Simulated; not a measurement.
# Rh2Dy, PBE: a self-consistent calculation at fixed positions

Program: an electronic-structure code (development build), plane waves with its own PAW datasets. The cell is a known structure type with other elements put in, then strained and with its atoms displaced. It was generated, and needn't be a real material.

## Input

Lengths are in Å, energies in eV and positions fractional. Keys for the starting density, mixing and convergence are left out.

```yaml
crystal:
  lattice:
    - [0.08124, 4.064612, -0.000874]
    - [4.111651, 0.08124, 0.03123]
    - [2.059131, 2.073971, -4.844424]
  atoms:
    - { symbol: Rh, position: [0.784897, 0.291384, 0.480397] }
    - { symbol: Rh, position: [0.183825, 0.756446, 0.55515] }
    - { symbol: Dy, position: [0.00919, 0.099034, 7.4e-05] }
kpoints:
  mp_grid: { grid: [5, 5, 4], shift: [0.5, 0.0, 0.0] }
magnetization:
  spin_polarized: false
scf:
  occupations: { method: fermi_dirac, width: 0.0299 }
  lower_state_search: "off"
hamiltonian:
  pseudopotentials: { kind: paw }
  xc: pbe
basis:
  ecutwfc: 420
```

## Result

- Free energy: -23406.3137 eV per cell, -7802.1046 eV per atom (its zero depends on the PAW datasets)
- Energy extrapolated to zero smearing: -23406.2657 eV per cell
- Valence electrons: 54
- k-points at the start of the run: 51
- Spin: not polarised

Electrons near each atom are the smooth valence density's integral over a sphere (radii in Å: Rh 1.40, Dy 1.40). The spheres may overlap, only waves up to 11 Å⁻¹ are summed, and the values aren't ionic charges.

| Atom | Electrons |
|---|---|
| Rh 1 | 15.95 |
| Rh 2 | 15.96 |
| Dy 3 | 17.79 |

Long-wave Fourier components of the smooth valence density, as its integral over the cell times exp(-iG·r), in electrons:

| h k l | d, Å | Re | Im |
|---|---|---|---|
| 0 0 1 | 4.859 | -11.1 | 3.08 |
| 0 1 0 | 3.805 | 9.06 | -8.07 |
| 0 1 1 | 3.764 | 8.71 | -7.62 |
| 1 0 1 | 3.749 | 12.4 | -0.81 |
| 1 0 0 | 3.747 | 22.3 | -0.07 |
| 1 1 1 | 2.948 | -10.6 | -4.59 |
| 1 -1 0 | 2.833 | -8.97 | 1.69 |
| 0 1 -1 | 2.563 | 15.3 | -6.72 |
| 1 0 2 | 2.534 | 8.38 | -0.30 |
| 1 1 0 | 2.532 | 25.1 | -7.86 |
| 1 0 -1 | 2.532 | 1.79 | -2.62 |
| 0 1 2 | 2.525 | 14.9 | -8.73 |
| 1 1 2 | 2.509 | 25.8 | -11.9 |
| 1 -1 1 | 2.459 | 26.6 | 8.19 |

This state isn't known to be the ground state.
